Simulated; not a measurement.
# YS2Rb, r2SCAN: a self-consistent calculation at fixed positions

Program: an electronic-structure code (development build), plane waves with its own PAW datasets. The cell is a known structure type with other elements put in, then strained and with its atoms displaced. It was generated, and needn't be a real material.

## Input

Lengths are in Å, energies in eV and positions fractional. Keys for the starting density, mixing and convergence are left out.

```yaml
crystal:
  lattice:
    - [2.024471, 3.525508, 0.003891]
    - [-2.022132, 3.524157, -0.007127]
    - [0.019503, -2.353327, 7.45831]
  atoms:
    - { symbol: "Y", position: [0.551451, 0.458516, 0.516629] }
    - { symbol: S, position: [0.239353, 0.176166, 0.678141] }
    - { symbol: S, position: [0.80432, 0.778207, 0.313995] }
    - { symbol: Rb, position: [0.015435, 0.028127, 0.012001] }
kpoints:
  mp_grid: { grid: [5, 5, 3], shift: [0.5, 0.0, 0.0] }
magnetization:
  spin_polarized: false
scf:
  occupations: { method: fermi_dirac }
  lower_state_search: "off"
hamiltonian:
  pseudopotentials: { kind: paw }
  xc: r2scan
basis:
  ecutwfc: 500
```

## Result

- Free energy: -8957.6139 eV per cell, -2239.4035 eV per atom (its zero depends on the PAW datasets)
- Energy extrapolated to zero smearing: -8957.6139 eV per cell
- Valence electrons: 32
- k-points at the start of the run: 38
- Spin: not polarised

Electrons near each atom are the smooth valence density's integral over a sphere (radii in Å: Y 1.40, S 1.32, Rb 1.40). The spheres may overlap, only waves up to 11 Å⁻¹ are summed, and the values aren't ionic charges.

| Atom | Electrons |
|---|---|
| Y 1 | 8.89 |
| S 2 | 5.51 |
| S 3 | 5.43 |
| Rb 4 | 7.49 |

Long-wave Fourier components of the smooth valence density, as the integral over the cell of the density times exp(-iG·r), in electrons:

| h k l | d, Å | Re | Im |
|---|---|---|---|
| 0 0 1 | 7.457 | -6.18 | 0.24 |
| 0 0 2 | 3.729 | 6.63 | -2.36 |
| 1 1 -1 | 3.482 | -1.86 | -1.21 |
| 1 0 0 | 3.470 | 0.59 | 1.25 |
| 0 1 0 | 3.463 | 1.19 | -2.12 |
| 1 1 0 | 3.361 | 4.84 | -1.69 |
| 0 1 -1 | 3.353 | 3.81 | 0.85 |
| 1 0 -1 | 3.345 | 4.24 | -0.38 |
| 1 1 -2 | 2.983 | 14.4 | 0.01 |
| 1 0 1 | 2.979 | 13.1 | -3.31 |
| 0 1 1 | 2.965 | 12.9 | 0.45 |
| 0 1 -2 | 2.768 | 1.82 | -2.06 |
| 1 1 1 | 2.768 | 2.57 | -0.36 |
| 1 0 -2 | 2.756 | 1.72 | 0.24 |

This state isn't known to be the ground state.
